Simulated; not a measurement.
# BeK4As2, a composed functional: a self-consistent calculation at fixed positions

Program: an electronic-structure code (development build), plane waves with its own PAW datasets. The cell is strained, with displaced atoms. It was generated, and needn't be a real material.

## Input

Lengths are in Å, energies in eV and positions fractional. Keys for the starting density, mixing and convergence are left out.

```yaml
crystal:
  lattice:
    - [2.821785, 4.919806, -0.006724]
    - [-2.801738, 4.908232, 0.038554]
    - [-0.075229, -3.248188, 8.500746]
  atoms:
    - { symbol: Be, position: [0.991335, 0.006603, 0.009588] }
    - { symbol: K, position: [0.384255, 0.371292, 0.133074] }
    - { symbol: K, position: [0.618544, 0.614168, 0.874077] }
    - { symbol: As, position: [0.080346, 0.083579, 0.239569] }
    - { symbol: As, position: [0.954271, 0.897921, 0.774497] }
    - { symbol: K, position: [0.210723, 0.21085, 0.629049] }
    - { symbol: K, position: [0.786079, 0.801191, 0.376712] }
kpoints:
  mp_grid: { grid: [3, 3, 1], shift: [0, 0, 0] }
magnetization:
  spin_polarized: false
scf:
  occupations: { method: fermi_dirac, width: 0.0167 }
hamiltonian:
  pseudopotentials: { kind: paw }
  xc: { exchange: pbe, correlation: pbe, exx: { coeff: 0.311 } }
basis:
  ecutwfc: 420
```

## Result

The hybrid ran on the mesh above. Its free energy and density were then corrected to a 4×4×2 mesh, by adding the change that a PBE run showed between the two meshes.

- Free energy: -15967.8361 eV per cell, -2281.1194 eV per atom (its zero depends on the PAW datasets)
- Valence electrons: 68
- k-points at the start of the run: 5
- Spin: not polarised

Electrons near each atom are the smooth valence density's integral over a sphere (radii in Å: Be 1.31, K 1.40, As 1.40). The spheres may overlap, only waves up to 11 Å⁻¹ are summed, and the values aren't ionic charges.

| Atom | Electrons |
|---|---|
| Be 1 | 2.33 |
| K 2 | 7.84 |
| K 3 | 7.85 |
| As 4 | 14.18 |
| As 5 | 14.14 |
| K 6 | 7.84 |
| K 7 | 7.83 |

Long-wave Fourier components of the smooth valence density, as its integral over the cell times exp(-iG·r), in electrons:

| h k l | d, Å | Re | Im |
|---|---|---|---|
| 0 0 1 | 8.510 | 4.65 | -0.28 |
| 1 1 -1 | 4.819 | 18.4 | -0.63 |
| 0 1 0 | 4.801 | 16.7 | 0.60 |
| 1 0 0 | 4.793 | 18.0 | -2.40 |
| 1 1 0 | 4.596 | 4.65 | -0.36 |
| 1 0 -1 | 4.582 | 1.69 | -1.00 |
| 0 1 -1 | 4.526 | 5.55 | 1.91 |
| 0 0 2 | 4.255 | -24.1 | 2.05 |
| 0 1 1 | 3.905 | -16.2 | -0.85 |
| 1 1 -2 | 3.881 | -13.7 | -1.16 |
| 1 0 1 | 3.861 | -11.4 | 1.30 |
| 1 1 1 | 3.552 | 3.75 | 1.18 |
| 1 0 -2 | 3.551 | 1.83 | 1.30 |
| 0 1 -2 | 3.495 | 4.70 | -1.43 |

This state isn't known to be the ground state.
